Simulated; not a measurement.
# Ca3Li3N3, HSE06: a self-consistent calculation at fixed positions

Program: an electronic-structure code (development build), plane waves with its own PAW datasets. The cell is a known structure type with other elements put in, at an estimated volume. It was generated, and needn't be a real material.

## Input

Lengths are in Å, energies in eV and positions fractional. Keys for the starting density, mixing and convergence are left out.

```yaml
crystal:
  lattice:
    - [2.160257, 3.741672, 0.0]
    - [-2.160257, 3.741672, 0.0]
    - [0.0, 0.0, 9.62547]
  atoms:
    - { symbol: Ca, position: [0.0, 0.0, 0.3342] }
    - { symbol: Ca, position: [0.0, 0.0, 0.6658] }
    - { symbol: Ca, position: [0.0, 0.0, 0.0] }
    - { symbol: Li, position: [0.6667, 0.6666, 0.208] }
    - { symbol: Li, position: [0.6666, 0.6667, 0.792] }
    - { symbol: Li, position: [0.3333, 0.3334, 0.5] }
    - { symbol: "N", position: [0.3333, 0.3334, 0.1533] }
    - { symbol: "N", position: [0.3334, 0.3333, 0.8467] }
    - { symbol: "N", position: [0.6667, 0.6666, 0.5] }
kpoints:
  mp_grid: { grid: [3, 3, 1], shift: [0, 0, 0] }
magnetization:
  spin_polarized: false
scf:
  occupations: { method: fermi_dirac }
hamiltonian:
  pseudopotentials: { kind: paw }
  xc: hse06
basis:
  ecutwfc: 420
```

## Result

The hybrid ran on the mesh above. Its free energy and density were then corrected to a 5×5×2 mesh, by adding the change that a PBE run showed between the two meshes.

- Free energy: -7217.4091 eV per cell, -801.9343 eV per atom (its zero depends on the PAW datasets)
- Valence electrons: 54
- k-points at the start of the run: 5
- Spin: not polarised

Electrons near each atom are the smooth valence density's integral over a sphere (radii in Å: Ca 1.40, Li 1.40, N 1.02). The spheres may overlap, only waves up to 11 Å⁻¹ are summed, and the values aren't ionic charges.

| Atom | Electrons |
|---|---|
| Ca 1 | 8.36 |
| Ca 2 | 8.36 |
| Ca 3 | 8.32 |
| Li 4 | 2.63 |
| Li 5 | 2.63 |
| Li 6 | 2.63 |
| N 7 | 4.45 |
| N 8 | 4.45 |
| N 9 | 4.49 |

Long-wave Fourier components of the smooth valence density, as the integral over the cell of the density times exp(-iG·r), in electrons:

| h k l | d, Å | Re | Im |
|---|---|---|---|
| 0 0 1 | 9.626 | -0.71 | 0.00 |
| 0 0 2 | 4.813 | -0.27 | 0.00 |
| 1 0 0 | 3.742 | 10.3 | -1.90 |
| 0 1 0 | 3.742 | 10.3 | -1.90 |
| 1 1 0 | 3.742 | 10.3 | 1.90 |
| 1 0 1 | 3.487 | 0.19 | -4.76 |
| 1 0 -1 | 3.487 | 0.19 | -4.75 |
| 0 1 1 | 3.487 | 0.19 | -4.75 |
| 0 1 -1 | 3.487 | 0.19 | -4.76 |
| 1 1 1 | 3.487 | 0.19 | 4.75 |
| 1 1 -1 | 3.487 | 0.19 | 4.75 |
| 0 0 3 | 3.208 | 2.31 | 0.00 |
| 0 1 2 | 2.954 | 0.30 | 0.75 |
| 0 1 -2 | 2.954 | 0.30 | 0.74 |

This state isn't known to be the ground state.
